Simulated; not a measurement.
# SnSe4Ag2Hg, PBE: a self-consistent calculation at fixed positions

Program: an electronic-structure code (development build), plane waves with its own PAW datasets. The cell is a known structure type with other elements put in, then strained and with its atoms displaced. It was generated, and needn't be a real material.

## Input

Lengths are in Å, energies in eV and positions fractional. Keys for the starting density, mixing and convergence are left out.

```yaml
crystal:
  lattice:
    - [0.003346, 6.135641, 0.064283]
    - [6.101623, 0.003346, 0.082853]
    - [2.971335, 3.006532, -5.972773]
  atoms:
    - { symbol: Sn, position: [0.46675, 0.497909, 0.990964] }
    - { symbol: Se, position: [0.419206, 0.464859, 0.707163] }
    - { symbol: Se, position: [0.578837, 0.102674, 0.275195] }
    - { symbol: Se, position: [0.918746, 0.888546, 0.715876] }
    - { symbol: Se, position: [0.123579, 0.54706, 0.296337] }
    - { symbol: Ag, position: [0.766882, 0.301481, 0.471522] }
    - { symbol: Ag, position: [0.272185, 0.784653, 0.453602] }
    - { symbol: Hg, position: [0.928753, 0.927842, 0.037128] }
kpoints:
  mp_grid: { grid: [3, 3, 3], shift: [0.0, 0.0, 0.5] }
magnetization:
  spin_polarized: false
scf:
  occupations: { method: fermi_dirac }
  lower_state_search: "off"
hamiltonian:
  pseudopotentials: { kind: paw }
  xc: pbe
basis:
  ecutwfc: 420
```

## Result

- Free energy: -56894.4454 eV per cell, -7111.8057 eV per atom (its zero depends on the PAW datasets)
- Energy extrapolated to zero smearing: -56894.4403 eV per cell
- Valence electrons: 136
- k-points at the start of the run: 14
- Spin: not polarised

Electrons near each atom are the smooth valence density's integral over a sphere (radii in Å: Sn 1.40, Se 1.40, Ag 1.40, Hg 1.40). The spheres may overlap, only waves up to 11 Å⁻¹ are summed, and the values aren't ionic charges.

| Atom | Electrons |
|---|---|
| Sn 1 | 12.31 |
| Se 2 | 15.20 |
| Se 3 | 15.16 |
| Se 4 | 14.99 |
| Se 5 | 15.31 |
| Ag 6 | 18.21 |
| Ag 7 | 18.36 |
| Hg 8 | 18.54 |

Long-wave Fourier components of the smooth valence density, as its integral over the cell times exp(-iG·r), in electrons:

| h k l | d, Å | Re | Im |
|---|---|---|---|
| 0 0 1 | 6.044 | -17.3 | -11.3 |
| 1 0 0 | 5.517 | 1.31 | 1.98 |
| 0 1 0 | 5.506 | -2.97 | 9.41 |
| 1 0 1 | 5.425 | 1.13 | 5.33 |
| 0 1 1 | 5.388 | 2.00 | 0.88 |
| 1 1 1 | 4.327 | -6.63 | 32.6 |
| 1 -1 0 | 4.324 | -3.75 | 2.73 |
| 1 1 0 | 3.576 | 46.2 | 43.1 |
| 1 -1 1 | 3.524 | 50.1 | 52.0 |
| 1 -1 -1 | 3.509 | 47.1 | -44.0 |
| 1 1 2 | 3.463 | 45.9 | -35.8 |
| 0 1 -1 | 3.405 | 13.1 | 9.15 |
| 1 0 -1 | 3.400 | 5.99 | 6.09 |
| 1 0 2 | 3.336 | 12.2 | 1.53 |

This state isn't known to be the ground state.
